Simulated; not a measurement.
# As2Rh2Hg2, a composed functional: a self-consistent calculation at fixed positions

Program: an electronic-structure code (development build), plane waves with its own PAW datasets. The cell is a known structure type with other elements put in, then strained and with its atoms displaced. It was generated, and needn't be a real material.

## Input

Lengths are in Å, energies in eV and positions fractional. Keys for the starting density, mixing and convergence are left out.

```yaml
crystal:
  lattice:
    - [3.92749, -0.039852, -0.069838]
    - [-0.039852, 3.848129, 0.006454]
    - [-0.127994, 0.011828, 7.155446]
  atoms:
    - { symbol: As, position: [0.998289, 0.505266, 0.186577] }
    - { symbol: As, position: [0.497663, 0.005035, 0.810611] }
    - { symbol: Rh, position: [0.999296, 0.991524, 0.002362] }
    - { symbol: Rh, position: [0.491885, 0.504196, 0.002529] }
    - { symbol: Hg, position: [0.996684, 0.499441, 0.643868] }
    - { symbol: Hg, position: [0.502712, 0.99291, 0.359832] }
kpoints:
  mp_grid: { grid: [3, 3, 2], shift: [0, 0, 0] }
magnetization:
  spin_polarized: false
scf:
  occupations: { method: methfessel_paxton, width: 0.2953 }
hamiltonian:
  pseudopotentials: { kind: paw }
  xc: { preset: r2scan0, exx: 0.36 }
basis:
  ecutwfc: 500
```

## Result

The hybrid ran on the mesh above. Its free energy and density were then corrected to a 5×5×3 mesh, by adding the change that an r2SCAN run showed between the two meshes.

- Free energy: -50201.0577 eV per cell, -8366.8429 eV per atom (its zero depends on the PAW datasets)
- Valence electrons: 104
- k-points at the start of the run: 10
- Spin: not polarised

Electrons near each atom are the smooth valence density's integral over a sphere (radii in Å: As 1.40, Rh 1.40, Hg 1.40). The spheres may overlap, only waves up to 11 Å⁻¹ are summed, and the values aren't ionic charges.

| Atom | Electrons |
|---|---|
| As 1 | 14.60 |
| As 2 | 14.49 |
| Rh 3 | 16.83 |
| Rh 4 | 16.82 |
| Hg 5 | 18.58 |
| Hg 6 | 18.57 |

Long-wave Fourier components of the smooth valence density, as its integral over the cell times exp(-iG·r), in electrons:

| h k l | d, Å | Re | Im |
|---|---|---|---|
| 0 0 1 | 7.152 | 18.6 | -0.12 |
| 1 0 0 | 3.925 | 0.02 | -0.06 |
| 0 1 0 | 3.848 | -0.03 | 1.64 |
| 0 0 2 | 3.576 | 2.68 | -0.89 |
| 1 0 -1 | 3.494 | 0.24 | -2.45 |
| 0 1 1 | 3.392 | 0.74 | -0.84 |
| 1 0 1 | 3.390 | 0.64 | 0.56 |
| 0 1 -1 | 3.384 | -1.59 | 2.03 |
| 1 -1 0 | 2.776 | -22.4 | -0.06 |
| 1 1 0 | 2.720 | -22.1 | 0.59 |
| 1 0 -2 | 2.692 | -0.47 | 34.8 |
| 0 1 2 | 2.623 | 0.18 | 35.1 |
| 0 1 -2 | 2.616 | 0.36 | -33.6 |
| 1 -1 -1 | 2.612 | 25.1 | 0.16 |

This state isn't known to be the ground state.
